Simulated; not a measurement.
# Ge2In2La, r2SCAN: a self-consistent calculation at fixed positions

Program: an electronic-structure code (development build), plane waves with its own PAW datasets. The cell is a known structure type with other elements put in, then strained and with its atoms displaced. It was generated, and needn't be a real material.

## Input

Lengths are in Å, energies in eV and positions fractional. Keys for the starting density, mixing and convergence are left out.

```yaml
crystal:
  lattice:
    - [2.256995, 3.971513, 0.059829]
    - [-2.318049, 4.006763, 0.021675]
    - [0.06106, 0.075308, 7.259292]
  atoms:
    - { symbol: Ge, position: [0.330695, 0.357003, 0.288765] }
    - { symbol: Ge, position: [0.678756, 0.585483, 0.744749] }
    - { symbol: In, position: [0.276938, 0.320843, 0.598101] }
    - { symbol: In, position: [0.726866, 0.610005, 0.376829] }
    - { symbol: La, position: [0.004823, 0.020229, 0.977595] }
kpoints:
  mp_grid: { grid: [5, 5, 3], shift: [0.5, 0.5, 0.5] }
magnetization:
  spin_polarized: false
scf:
  occupations: { method: gaussian, width: 0.0381 }
  lower_state_search: "off"
hamiltonian:
  pseudopotentials: { kind: paw }
  xc: r2scan
basis:
  ecutwfc: 500
```

## Result

- Free energy: -26094.1841 eV per cell, -5218.8368 eV per atom (its zero depends on the PAW datasets)
- Energy extrapolated to zero smearing: -26094.1838 eV per cell
- Valence electrons: 65
- k-points at the start of the run: 38
- Spin: not polarised

Electrons near each atom are the smooth valence density's integral over a sphere (radii in Å: Ge 1.40, In 1.40, La 1.40). The spheres may overlap, only waves up to 11 Å⁻¹ are summed, and the values aren't ionic charges.

| Atom | Electrons |
|---|---|
| Ge 1 | 13.26 |
| Ge 2 | 13.08 |
| In 3 | 11.75 |
| In 4 | 11.64 |
| La 5 | 8.10 |

Long-wave Fourier components of the smooth valence density, as its integral over the cell times exp(-iG·r), in electrons:

| h k l | d, Å | Re | Im |
|---|---|---|---|
| 0 0 1 | 7.257 | -12.5 | 0.23 |
| 0 1 0 | 3.995 | -22.0 | -6.28 |
| 1 1 0 | 3.988 | -11.9 | -4.33 |
| 1 0 0 | 3.942 | -7.38 | 0.17 |
| 0 0 2 | 3.629 | -12.2 | 6.32 |
| 1 1 1 | 3.526 | 27.1 | 1.15 |
| 0 1 -1 | 3.506 | 19.5 | 3.10 |
| 1 0 1 | 3.500 | 0.62 | 3.75 |
| 0 1 1 | 3.493 | 9.35 | 4.03 |
| 1 1 -1 | 3.465 | 2.39 | -4.34 |
| 1 0 -1 | 3.428 | 15.8 | 1.45 |
| 1 1 2 | 2.712 | 10.3 | 3.40 |
| 1 0 2 | 2.703 | 1.67 | -4.12 |
| 0 1 -2 | 2.692 | 21.2 | 3.13 |

This state isn't known to be the ground state.
